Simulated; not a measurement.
# Sb4Cu2Pr2, PBE +U: a self-consistent calculation at fixed positions

Program: an electronic-structure code (development build), plane waves with its own PAW datasets. The cell is strained, with displaced atoms. It was generated, and needn't be a real material.

## Input

Lengths are in Å, energies in eV and positions fractional. Keys for the starting density, mixing and convergence are left out.

```yaml
crystal:
  lattice:
    - [4.248551, 0.120506, 0.025224]
    - [0.120506, 4.289236, -0.024223]
    - [0.059544, -0.057181, 10.411668]
  atoms:
    - { symbol: Sb, position: [0.24154, 0.279264, 0.649326] }
    - { symbol: Sb, position: [0.80284, 0.753702, 0.336071] }
    - { symbol: Cu, position: [0.7529, 0.20827, 0.996207], spin: 1.0 }
    - { symbol: Cu, position: [0.21147, 0.733193, 0.027297], spin: -1.0 }
    - { symbol: Pr, position: [0.243605, 0.29287, 0.248262], spin: 2.0 }
    - { symbol: Pr, position: [0.708088, 0.76794, 0.745869], spin: -2.0 }
    - { symbol: Sb, position: [0.734382, 0.23409, 0.50233] }
    - { symbol: Sb, position: [0.338824, 0.764782, 0.514921] }
kpoints:
  mp_grid: { grid: [4, 4, 2], shift: [0.5, 0.0, 0.5] }
magnetization:
  spin_polarized: true
scf:
  occupations: { method: fermi_dirac }
hamiltonian:
  pseudopotentials: { kind: paw }
  xc: pbe
  hubbard:
    projectors: all-electron-ortho-atomic
    sites: [{ species: Cu, l: d, u_eff: 1.86 }]
basis:
  ecutwfc: 420
```

## Result

- Free energy: -53049.8443 eV per cell, -6631.2305 eV per atom (its zero depends on the PAW datasets)
- Energy extrapolated to zero smearing: -53049.6264 eV per cell
- Valence electrons: 124
- k-points at the start of the run: 16
- Spin: collinear
- Total spin moment of the cell: about -0.1 μB

Electrons near each atom are the smooth valence density's integral over a sphere (radii in Å: Sb 1.40, Cu 1.40, Pr 1.40). The spheres may overlap, only waves up to 11 Å⁻¹ are summed, and the values aren't ionic charges. The spin moments are the program's own, from other spheres that don't overlap.

| Atom | Electrons | Spin moment, μB |
|---|---|---|
| Sb 1 | 13.65 | 0.01 |
| Sb 2 | 13.48 | -0.02 |
| Cu 3 | 18.13 | 0.00 |
| Cu 4 | 18.16 | 0.00 |
| Pr 5 | 10.53 | 2.09 |
| Pr 6 | 10.58 | -2.14 |
| Sb 7 | 13.66 | 0.00 |
| Sb 8 | 13.70 | 0.00 |

Long-wave Fourier components of the smooth valence density, as its integral over the cell times exp(-iG·r), in electrons:

| h k l | d, Å | Re | Im |
|---|---|---|---|
| 0 0 1 | 10.411 | -7.42 | -1.92 |
| 0 0 2 | 5.205 | 29.3 | -9.25 |
| 0 1 0 | 4.284 | 1.60 | 0.97 |
| 1 0 0 | 4.243 | -0.33 | 1.29 |
| 0 1 -1 | 3.978 | -3.58 | -1.00 |
| 1 0 1 | 3.946 | 8.71 | -6.28 |
| 0 1 1 | 3.946 | 6.50 | 2.31 |
| 1 0 -1 | 3.913 | 8.79 | 5.99 |
| 0 0 3 | 3.470 | 29.4 | -0.57 |
| 0 1 -2 | 3.327 | 15.5 | -4.83 |
| 1 0 2 | 3.309 | -26.2 | 3.91 |
| 0 1 2 | 3.289 | -3.99 | -0.10 |
| 1 0 -2 | 3.270 | 21.0 | -0.54 |
| 1 1 0 | 3.104 | 15.3 | 9.67 |

This state isn't known to be the ground state. An open f shell has many self-consistent states, and a run often ends in a higher one.
